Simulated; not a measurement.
# C2NOH5, r2SCAN: a self-consistent calculation at fixed positions

Program: an electronic-structure code (development build), plane waves with its own PAW datasets. The system is an isolated atom, molecule or cluster in a periodic box.

## Input

Lengths are in Å, energies in eV and positions fractional. Keys for the starting density, mixing and convergence are left out.

```yaml
crystal:
  lattice:
    - [10.480047, 0.0, 0.0]
    - [0.0, 11.290944, 0.0]
    - [0.0, 0.0, 10.936801]
  atoms:
    - { symbol: C, position: [0.506192389, 0.415416579, 0.598429304] }
    - { symbol: C, position: [0.546675698, 0.478712837, 0.511282503] }
    - { symbol: "N", position: [0.455406652, 0.575254293, 0.478157314] }
    - { symbol: O, position: [0.492499269, 0.606256301, 0.352829671] }
    - { symbol: H, position: [0.415213203, 0.424065985, 0.647170329] }
    - { symbol: H, position: [0.570701252, 0.34176308, 0.622658365] }
    - { symbol: H, position: [0.631792901, 0.46453202, 0.468949768] }
    - { symbol: H, position: [0.368207099, 0.548959867, 0.465933884] }
    - { symbol: H, position: [0.569459855, 0.65823692, 0.36138055] }
kpoints:
  mp_grid: { grid: [1, 1, 1], shift: [0.0, 0.0, 0.0] }
magnetization:
  spin_polarized: false
scf:
  occupations: { method: gaussian, width: 0.0502 }
  lower_state_search: "off"
hamiltonian:
  pseudopotentials: { kind: paw }
  xc: r2scan
basis:
  ecutwfc: 500
```

## Result

- Free energy: -1533.2376 eV per cell, -170.3597 eV per atom (its zero depends on the PAW datasets)
- Energy extrapolated to zero smearing: -1533.2376 eV per cell
- Valence electrons: 24
- k-points at the start of the run: 1
- Spin: not polarised

Electrons near each atom are the smooth valence density's integral over a sphere (radii in Å: C 1.06, N 1.02, O 0.95, H 0.66). The spheres may overlap, only waves up to 11 Å⁻¹ are summed, and the values aren't ionic charges.

| Atom | Electrons |
|---|---|
| C 1 | 4.74 |
| C 2 | 4.85 |
| N 3 | 5.41 |
| O 4 | 5.87 |
| H 5 | 0.86 |
| H 6 | 0.86 |
| H 7 | 0.96 |
| H 8 | 1.06 |
| H 9 | 0.97 |

Long-wave Fourier components of the smooth valence density, as its integral over the cell times exp(-iG·r), in electrons:

| h k l | d, Å | Re | Im |
|---|---|---|---|
| 0 1 0 | 11.291 | -19.8 | 3.06 |
| 0 0 1 | 10.937 | -19.0 | -2.52 |
| 1 0 0 | 10.480 | -22.0 | -0.11 |
| 0 1 1 | 7.856 | 21.6 | -0.20 |
| 0 1 -1 | 7.856 | 10.3 | -3.79 |
| 1 1 0 | 7.681 | 19.3 | -2.85 |
| 1 -1 0 | 7.681 | 16.8 | 3.11 |
| 1 0 1 | 7.567 | 17.0 | 2.54 |
| 1 0 -1 | 7.567 | 17.5 | -2.41 |
| 1 1 1 | 6.286 | -20.7 | 0.11 |
| 1 1 -1 | 6.286 | -10.4 | 3.65 |
| 1 -1 1 | 6.286 | -7.76 | -3.73 |
| 1 -1 -1 | 6.286 | -18.9 | -0.21 |
| 0 2 0 | 5.646 | 10.1 | -4.46 |

This state isn't known to be the ground state.
